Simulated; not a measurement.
# NiF6Pt, PBE: a self-consistent calculation at fixed positions

Program: an electronic-structure code (development build), plane waves with its own PAW datasets. The cell is strained, with displaced atoms. It was generated, and needn't be a real material.

## Input

Lengths are in Å, energies in eV and positions fractional. Keys for the starting density, mixing and convergence are left out.

```yaml
crystal:
  lattice:
    - [4.902985, 0.056544, 0.033828]
    - [-2.402524, 4.171502, -0.013562]
    - [-2.403881, 1.375232, 4.524401]
  atoms:
    - { symbol: Ni, position: [0.496101, 0.498956, 0.500841] }
    - { symbol: F, position: [0.241499, 0.110946, 0.752628] }
    - { symbol: F, position: [0.887005, 0.378351, 0.75084] }
    - { symbol: F, position: [0.622613, 0.755999, 0.745978] }
    - { symbol: F, position: [0.758986, 0.886682, 0.251492] }
    - { symbol: F, position: [0.118618, 0.626952, 0.253672] }
    - { symbol: F, position: [0.378234, 0.250203, 0.250269] }
    - { symbol: Pt, position: [0.002521, 0.996151, 0.01292] }
kpoints:
  mp_grid: { grid: [5, 5, 4], shift: [0.0, 0.5, 0.0] }
magnetization:
  spin_polarized: false
scf:
  occupations: { method: fermi_dirac }
  lower_state_search: "off"
hamiltonian:
  pseudopotentials: { kind: paw }
  xc: pbe
basis:
  ecutwfc: 420
```

## Result

- Free energy: -23206.7301 eV per cell, -2900.8413 eV per atom (its zero depends on the PAW datasets)
- Energy extrapolated to zero smearing: -23206.6062 eV per cell
- Valence electrons: 78
- k-points at the start of the run: 51
- Spin: not polarised

Electrons near each atom are the smooth valence density's integral over a sphere (radii in Å: Ni 1.38, F 0.96, Pt 1.40). The spheres may overlap, only waves up to 11 Å⁻¹ are summed, and the values aren't ionic charges.

| Atom | Electrons |
|---|---|
| Ni 1 | 18.12 |
| F 2 | 6.75 |
| F 3 | 6.75 |
| F 4 | 6.74 |
| F 5 | 6.79 |
| F 6 | 6.80 |
| F 7 | 6.77 |
| Pt 8 | 18.01 |

Long-wave Fourier components of the smooth valence density, as its integral over the cell times exp(-iG·r), in electrons:

| h k l | d, Å | Re | Im |
|---|---|---|---|
| 0 0 1 | 4.540 | -1.91 | -0.99 |
| 1 0 0 | 4.095 | -0.88 | -0.71 |
| 0 1 0 | 4.011 | -1.11 | 0.42 |
| 1 -1 -1 | 3.993 | -1.22 | 0.20 |
| 1 0 -1 | 3.601 | 30.8 | 0.94 |
| 1 -1 0 | 3.587 | 30.8 | -0.15 |
| 0 1 1 | 3.576 | 30.6 | -0.88 |
| 1 0 1 | 2.680 | 18.5 | -0.68 |
| 0 1 -1 | 2.643 | 18.4 | 0.71 |
| 1 -1 -2 | 2.628 | 17.8 | 1.71 |
| 1 1 0 | 2.455 | 7.62 | 0.59 |
| 2 -1 -1 | 2.451 | 7.47 | 0.80 |
| 1 -2 -1 | 2.407 | 6.03 | -0.01 |
| 1 -1 1 | 2.296 | -4.24 | -1.45 |

This state isn't known to be the ground state.
